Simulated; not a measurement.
# Pt3Se2Pb2S, a composed functional: a self-consistent calculation at fixed positions

Program: an electronic-structure code (development build), plane waves with its own PAW datasets. The cell is a crystal's, with a point defect. It was generated, and needn't be a real material.

## Input

Lengths are in Å, energies in eV and positions fractional. Keys for the starting density, mixing and convergence are left out.

```yaml
crystal:
  lattice:
    - [2.903746, 5.121625, 0.140075]
    - [-3.016518, 5.186734, -0.010947]
    - [0.165631, -3.372912, 4.872256]
  atoms:
    - { symbol: Pt, position: [0.000446, 0.994925, 0.494468] }
    - { symbol: Pt, position: [0.48243, 0.003156, 0.492496] }
    - { symbol: Pt, position: [0.016599, 0.486419, 0.503755] }
    - { symbol: Se, position: [0.282714, 0.280811, 0.842587] }
    - { symbol: Se, position: [0.715713, 0.725247, 0.172484] }
    - { symbol: Pb, position: [0.496057, 0.484519, 0.485302] }
    - { symbol: Pb, position: [0.997927, 0.992178, 0.002184] }
    - { symbol: S, position: [0.130215, 0.61828, 0.165304] }
kpoints:
  mp_grid: { grid: [4, 4, 4], shift: [0.0, 0.0, 0.0] }
magnetization:
  spin_polarized: false
scf:
  occupations: { method: fermi_dirac, width: 0.0788 }
  lower_state_search: "off"
hamiltonian:
  pseudopotentials: { kind: paw }
  xc: { exchange: rpbe, correlation: pbe }
total_charge: 2
basis:
  ecutwfc: 420
```

## Result

- Free energy: -73335.4418 eV per cell, -9166.9302 eV per atom (its zero depends on the PAW datasets)
- Energy extrapolated to zero smearing: -73335.4053 eV per cell
- Valence electrons: 118
- k-points at the start of the run: 36
- Spin: not polarised

Electrons near each atom are the smooth valence density's integral over a sphere (radii in Å: Pt 1.40, Se 1.40, Pb 1.40, S 1.32). The spheres may overlap, only waves up to 11 Å⁻¹ are summed, and the values aren't ionic charges.

| Atom | Electrons |
|---|---|
| Pt 1 | 17.26 |
| Pt 2 | 17.16 |
| Pt 3 | 17.00 |
| Se 4 | 15.64 |
| Se 5 | 15.50 |
| Pb 6 | 12.14 |
| Pb 7 | 11.91 |
| S 8 | 6.28 |

Long-wave Fourier components of the smooth valence density, as its integral over the cell times exp(-iG·r), in electrons:

| h k l | d, Å | Re | Im |
|---|---|---|---|
| 0 0 1 | 4.909 | -28.1 | -6.34 |
| 1 0 0 | 4.889 | 12.0 | -6.51 |
| 0 1 0 | 4.838 | 6.82 | 1.39 |
| 1 1 -1 | 4.824 | 6.91 | 3.27 |
| 0 1 -1 | 4.303 | -22.0 | 1.34 |
| 1 1 0 | 4.274 | -18.0 | 5.47 |
| 1 0 -1 | 4.073 | -14.5 | 1.65 |
| 1 0 1 | 3.066 | 19.4 | 0.40 |
| 1 2 -1 | 3.000 | 26.3 | -1.34 |
| 1 1 -2 | 2.959 | 18.3 | -0.38 |
| 1 -1 0 | 2.957 | 23.0 | 0.15 |
| 0 1 1 | 2.956 | 20.6 | 2.62 |
| 2 1 -1 | 2.941 | 24.7 | 1.69 |
| 0 1 -2 | 2.597 | -6.47 | -4.75 |

This state isn't known to be the ground state.
